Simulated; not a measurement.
# Br2Y2GaSn, a composed functional: a self-consistent calculation at fixed positions

Program: an electronic-structure code (development build), plane waves with its own PAW datasets. The cell is a stack of two films. It was generated, and needn't be a real material.

## Input

Lengths are in Å, energies in eV and positions fractional. Keys for the starting density, mixing and convergence are left out.

```yaml
crystal:
  lattice:
    - [4.044233, 0.007196, 0.04164]
    - [-2.028347, -3.515112, -0.086458]
    - [0.136012, 0.247569, 13.30124]
  atoms:
    - { symbol: Br, position: [0.245859, 0.074001, 0.607486] }
    - { symbol: Br, position: [0.921662, 0.394133, 0.382594] }
    - { symbol: "Y", position: [0.223147, 0.030189, 0.245951] }
    - { symbol: "Y", position: [0.596258, 0.698313, 0.058299] }
    - { symbol: Ga, position: [0.040408, 0.683852, 0.801016] }
    - { symbol: Sn, position: [0.388933, 0.351281, 0.893266] }
kpoints:
  mp_grid: { grid: [5, 5, 2], shift: [0.5, 0.0, 0.0] }
magnetization:
  spin_polarized: false
scf:
  occupations: { method: fermi_dirac }
  lower_state_search: "off"
hamiltonian:
  pseudopotentials: { kind: paw }
  xc: { exchange: r2scan, correlation: pbe }
basis:
  ecutwfc: 500
```

## Result

- Free energy: -23132.2743 eV per cell, -3855.3790 eV per atom (its zero depends on the PAW datasets)
- Energy extrapolated to zero smearing: -23132.1926 eV per cell
- Valence electrons: 63
- k-points at the start of the run: 26
- Spin: not polarised

Electrons near each atom are the smooth valence density's integral over a sphere (radii in Å: Br 1.40, Y 1.40, Ga 1.40, Sn 1.40). The spheres may overlap, only waves up to 11 Å⁻¹ are summed, and the values aren't ionic charges.

| Atom | Electrons |
|---|---|
| Br 1 | 5.96 |
| Br 2 | 6.12 |
| Y 3 | 8.70 |
| Y 4 | 8.97 |
| Ga 5 | 11.81 |
| Sn 6 | 12.56 |

Long-wave Fourier components of the smooth valence density, as its integral over the cell times exp(-iG·r), in electrons:

| h k l | d, Å | Re | Im |
|---|---|---|---|
| 0 0 1 | 13.292 | 14.4 | 6.01 |
| 0 0 2 | 6.646 | -6.98 | 12.3 |
| 0 0 3 | 4.431 | -5.74 | 4.93 |
| 0 1 0 | 3.510 | -5.09 | 2.19 |
| 1 -1 0 | 3.508 | 8.10 | -14.4 |
| 1 0 0 | 3.499 | 1.62 | -12.8 |
| 0 1 -1 | 3.425 | -4.21 | 13.3 |
| 1 -1 1 | 3.423 | 17.5 | 0.57 |
| 1 0 -1 | 3.385 | -14.0 | -4.06 |
| 1 0 1 | 3.383 | -4.70 | 2.30 |
| 0 1 1 | 3.363 | -10.9 | -3.10 |
| 1 -1 -1 | 3.362 | 4.14 | 1.54 |
| 0 0 4 | 3.323 | -5.63 | -11.1 |
| 0 1 -2 | 3.152 | -9.98 | 7.61 |

This state isn't known to be the ground state.
